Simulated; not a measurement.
# Mn2O4H2, a composed functional: a self-consistent calculation at fixed positions

Program: an electronic-structure code (development build), plane waves with its own PAW datasets. The cell is a known structure type with other elements put in, at an estimated volume. It was generated, and needn't be a real material.

## Input

Lengths are in Å, energies in eV and positions fractional. Keys for the starting density, mixing and convergence are left out.

```yaml
crystal:
  lattice:
    - [2.86459283, 0.0, 0.0]
    - [1.43229642, -6.09572659, 0.0]
    - [0.0, 0.0, -3.69428881]
  atoms:
    - { symbol: Mn, position: [0.6834, 0.6332, 0.75] }
    - { symbol: Mn, position: [0.3166, 0.3668, 0.25] }
    - { symbol: O, position: [0.2901, 0.4198, 0.7687] }
    - { symbol: O, position: [0.7099, 0.5802, 0.2687] }
    - { symbol: O, position: [0.0818, 0.8364, 0.7656] }
    - { symbol: O, position: [0.9182, 0.1636, 0.2656] }
    - { symbol: H, position: [0.0202, 0.9596, 0.6196] }
    - { symbol: H, position: [0.9798, 0.0404, 0.1196] }
kpoints:
  mp_grid: { grid: [6, 3, 5], shift: [0.5, 0.5, 0.0] }
magnetization:
  spin_polarized: false
scf:
  occupations: { method: fermi_dirac }
  lower_state_search: "off"
hamiltonian:
  pseudopotentials: { kind: paw }
  xc: { exchange: { slater: 0.53, pbe: 0.47 }, correlation: pbe }
basis:
  ecutwfc: 420
```

## Result

- Free energy: -9966.0109 eV per cell, -1245.7514 eV per atom (its zero depends on the PAW datasets)
- Energy extrapolated to zero smearing: -9965.8346 eV per cell
- Valence electrons: 56
- k-points at the start of the run: 27
- Spin: not polarised

Electrons near each atom are the smooth valence density's integral over a sphere (radii in Å: Mn 1.40, O 0.95, H 0.66). The spheres may overlap, only waves up to 11 Å⁻¹ are summed, and the values aren't ionic charges.

| Atom | Electrons |
|---|---|
| Mn 1 | 16.15 |
| Mn 2 | 16.15 |
| O 3 | 5.79 |
| O 4 | 5.79 |
| O 5 | 5.94 |
| O 6 | 5.94 |
| H 7 | 1.17 |
| H 8 | 1.17 |

Long-wave Fourier components of the smooth valence density, as the integral over the cell of the density times exp(-iG·r), in electrons:

| h k l | d, Å | Re | Im |
|---|---|---|---|
| 0 1 0 | 6.096 | -20.4 | 0.00 |
| 0 1 1 | 3.159 | -19.4 | 0.02 |
| 0 1 -1 | 3.159 | 19.4 | 0.02 |
| 0 2 0 | 3.048 | -0.73 | 0.00 |
| 1 0 0 | 2.789 | -1.77 | 0.00 |
| 1 1 0 | 2.789 | -1.77 | 0.00 |
| 0 2 1 | 2.351 | 4.44 | 1.12 |
| 0 2 -1 | 2.351 | -4.44 | 1.12 |
| 1 2 0 | 2.341 | 22.4 | 0.00 |
| 1 -1 0 | 2.341 | 22.4 | 0.00 |
| 1 1 1 | 2.226 | 5.18 | 1.04 |
| 1 1 -1 | 2.226 | -5.18 | 1.04 |
| 1 0 1 | 2.226 | -5.18 | -1.04 |
| 1 0 -1 | 2.226 | 5.18 | -1.04 |

This state isn't known to be the ground state. Spin polarisation was switched off, and a magnetic state may lie much lower.
